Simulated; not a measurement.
# NCH5, BLYP: a self-consistent calculation at fixed positions

Program: an electronic-structure code (development build), plane waves with its own PAW datasets. The system is an isolated atom, molecule or cluster in a periodic box.

## Input

Lengths are in Å, energies in eV and positions fractional. Keys for the starting density, mixing and convergence are left out.

```yaml
crystal:
  lattice:
    - [11.597642, 0.0, 0.0]
    - [0.0, 10.944725, 0.0]
    - [0.0, 0.0, 11.039028]
  atoms:
    - { symbol: "N", position: [0.550633696, 0.574711273, 0.500730375] }
    - { symbol: C, position: [0.441564807, 0.507356377, 0.485663271] }
    - { symbol: H, position: [0.558363781, 0.590276692, 0.593776864] }
    - { symbol: H, position: [0.613343073, 0.5120131, 0.476717962] }
    - { symbol: H, position: [0.386656927, 0.518584275, 0.564101911] }
    - { symbol: H, position: [0.459199137, 0.409723308, 0.479316731] }
    - { symbol: H, position: [0.394497774, 0.537265595, 0.406223136] }
kpoints:
  mp_grid: { grid: [1, 1, 1], shift: [0.0, 0.0, 0.0] }
magnetization:
  spin_polarized: false
scf:
  occupations: { method: fixed }
  lower_state_search: "off"
hamiltonian:
  pseudopotentials: { kind: paw }
  xc: blyp
basis:
  ecutwfc: 420
```

## Result

- Free energy: -717.6135 eV per cell, -102.5162 eV per atom (its zero depends on the PAW datasets)
- Valence electrons: 14
- k-points at the start of the run: 1
- Spin: not polarised

Electrons near each atom are the smooth valence density's integral over a sphere (radii in Å: N 1.02, C 1.06, H 0.66). The spheres may overlap, only waves up to 11 Å⁻¹ are summed, and the values aren't ionic charges.

| Atom | Electrons |
|---|---|
| N 1 | 5.39 |
| C 2 | 4.70 |
| H 3 | 0.92 |
| H 4 | 0.94 |
| H 5 | 0.90 |
| H 6 | 0.89 |
| H 7 | 0.90 |

Long-wave Fourier components of the smooth valence density, as its integral over the cell times exp(-iG·r), in electrons:

| h k l | d, Å | Re | Im |
|---|---|---|---|
| 1 0 0 | 11.598 | -12.3 | -0.35 |
| 0 0 1 | 11.039 | -13.1 | -0.30 |
| 0 1 0 | 10.945 | -12.6 | 2.89 |
| 1 0 1 | 7.996 | 11.2 | 0.48 |
| 1 0 -1 | 7.996 | 11.9 | 0.00 |
| 1 1 0 | 7.960 | 10.2 | -2.06 |
| 1 -1 0 | 7.960 | 11.9 | 3.09 |
| 0 1 1 | 7.772 | 11.6 | -2.38 |
| 0 1 -1 | 7.772 | 11.9 | -3.00 |
| 1 1 1 | 6.457 | -9.13 | 1.66 |
| 1 1 -1 | 6.457 | -10.0 | 2.34 |
| 1 -1 1 | 6.457 | -11.0 | -2.95 |
| 1 -1 -1 | 6.457 | -11.3 | -2.63 |
| 2 0 0 | 5.799 | 8.13 | 0.34 |

This state isn't known to be the ground state.
